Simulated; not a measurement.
# Cd2, PBE: a self-consistent calculation at fixed positions

Program: an electronic-structure code (development build), plane waves with its own PAW datasets. The system is an isolated atom, molecule or cluster in a periodic box.

## Input

Lengths are in Å, energies in eV and positions fractional. Keys for the starting density, mixing and convergence are left out.

```yaml
crystal:
  lattice:
    - [12.816544, 0.0, 0.0]
    - [0.0, 13.793049, 0.0]
    - [0.0, 0.0, 11.126275]
  atoms:
    - { symbol: Cd, position: [0.451152, 0.392599, 0.378086] }
    - { symbol: Cd, position: [0.380154, 0.20352, 0.221641] }
kpoints:
  mp_grid: { grid: [1, 1, 1], shift: [0.0, 0.0, 0.0] }
magnetization:
  spin_polarized: false
scf:
  occupations: { method: fermi_dirac }
  lower_state_search: "off"
hamiltonian:
  pseudopotentials: { kind: paw }
  xc: pbe
basis:
  ecutwfc: 420
```

## Result

- Free energy: -16507.4671 eV per cell, -8253.7336 eV per atom (its zero depends on the PAW datasets)
- Energy extrapolated to zero smearing: -16507.4671 eV per cell
- Valence electrons: 40
- k-points at the start of the run: 1
- Spin: not polarised

Electrons near each atom are the smooth valence density's integral over a sphere (radii in Å: Cd 1.40). The spheres may overlap, only waves up to 11 Å⁻¹ are summed, and the values aren't ionic charges.

| Atom | Electrons |
|---|---|
| Cd 1 | 18.61 |
| Cd 2 | 18.61 |

Long-wave Fourier components of the smooth valence density, as its integral over the cell times exp(-iG·r), in electrons:

| h k l | d, Å | Re | Im |
|---|---|---|---|
| 0 1 0 | 13.793 | -9.63 | -30.9 |
| 1 0 0 | 12.816 | -32.8 | -19.2 |
| 0 0 1 | 11.126 | -10.5 | -32.4 |
| 1 1 0 | 9.389 | -5.89 | 25.4 |
| 1 -1 0 | 9.389 | 26.3 | -23.9 |
| 0 1 1 | 8.660 | -14.4 | 10.2 |
| 0 1 -1 | 8.660 | 37.6 | 0.43 |
| 1 0 1 | 8.402 | -6.11 | 27.8 |
| 1 0 -1 | 8.402 | 27.1 | -24.2 |
| 1 1 1 | 7.176 | 9.49 | -0.81 |
| 1 1 -1 | 7.176 | -30.0 | -18.0 |
| 1 -1 1 | 7.176 | -31.8 | -18.2 |
| 1 -1 -1 | 7.176 | 9.90 | 21.8 |
| 0 2 0 | 6.896 | -11.2 | 7.76 |

This state isn't known to be the ground state.
